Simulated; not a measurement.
# Sb4Au2La2, PBE: a self-consistent calculation at fixed positions

Program: an electronic-structure code (development build), plane waves with its own PAW datasets. The cell is a known structure type with other elements put in, at an estimated volume. It was generated, and needn't be a real material.

## Input

Lengths are in Å, energies in eV and positions fractional. Keys for the starting density, mixing and convergence are left out.

```yaml
crystal:
  lattice:
    - [4.3401, 0.0, 0.0]
    - [0.0, 4.3401, 0.0]
    - [0.0, 0.0, 10.663035]
  atoms:
    - { symbol: Sb, position: [0.75, 0.25, 0.0] }
    - { symbol: Sb, position: [0.25, 0.75, 0.0] }
    - { symbol: Au, position: [0.75, 0.25, 0.5] }
    - { symbol: Au, position: [0.25, 0.75, 0.5] }
    - { symbol: Sb, position: [0.25, 0.25, 0.67363] }
    - { symbol: Sb, position: [0.75, 0.75, 0.32637] }
    - { symbol: La, position: [0.25, 0.25, 0.23788] }
    - { symbol: La, position: [0.75, 0.75, 0.76212] }
kpoints:
  mp_grid: { grid: [4, 4, 2], shift: [0.0, 0.0, 0.5] }
magnetization:
  spin_polarized: false
scf:
  occupations: { method: methfessel_paxton, width: 0.0598 }
  lower_state_search: "off"
hamiltonian:
  pseudopotentials: { kind: paw }
  xc: pbe
basis:
  ecutwfc: 420
```

## Result

- Free energy: -64742.7761 eV per cell, -8092.8470 eV per atom (its zero depends on the PAW datasets)
- Energy extrapolated to zero smearing: -64742.7746 eV per cell
- Valence electrons: 120
- k-points at the start of the run: 6
- Spin: not polarised

Electrons near each atom are the smooth valence density's integral over a sphere (radii in Å: Sb 1.40, Au 1.40, La 1.40). The spheres may overlap, only waves up to 11 Å⁻¹ are summed, and the values aren't ionic charges.

| Atom | Electrons |
|---|---|
| Sb 1 | 13.14 |
| Sb 2 | 13.14 |
| Au 3 | 17.86 |
| Au 4 | 17.86 |
| Sb 5 | 13.24 |
| Sb 6 | 13.24 |
| La 7 | 8.26 |
| La 8 | 8.26 |

Long-wave Fourier components of the smooth valence density, as its integral over the cell times exp(-iG·r), in electrons:

| h k l | d, Å | Re | Im |
|---|---|---|---|
| 0 0 1 | 10.663 | -19.6 | 0.00 |
| 0 0 2 | 5.332 | 27.6 | 0.00 |
| 0 1 1 | 4.020 | 7.42 | 0.00 |
| 0 1 -1 | 4.020 | -7.42 | 0.00 |
| 1 0 1 | 4.020 | 7.42 | 0.00 |
| 1 0 -1 | 4.020 | -7.42 | 0.00 |
| 0 0 3 | 3.554 | 11.1 | 0.00 |
| 0 1 2 | 3.366 | -17.3 | 0.00 |
| 0 1 -2 | 3.366 | 17.3 | 0.00 |
| 1 0 2 | 3.366 | -17.3 | 0.00 |
| 1 0 -2 | 3.366 | 17.3 | 0.00 |
| 1 1 0 | 3.069 | 15.7 | 0.00 |
| 1 -1 0 | 3.069 | -15.7 | 0.00 |
| 1 1 1 | 2.949 | 1.92 | 0.00 |

This state isn't known to be the ground state.
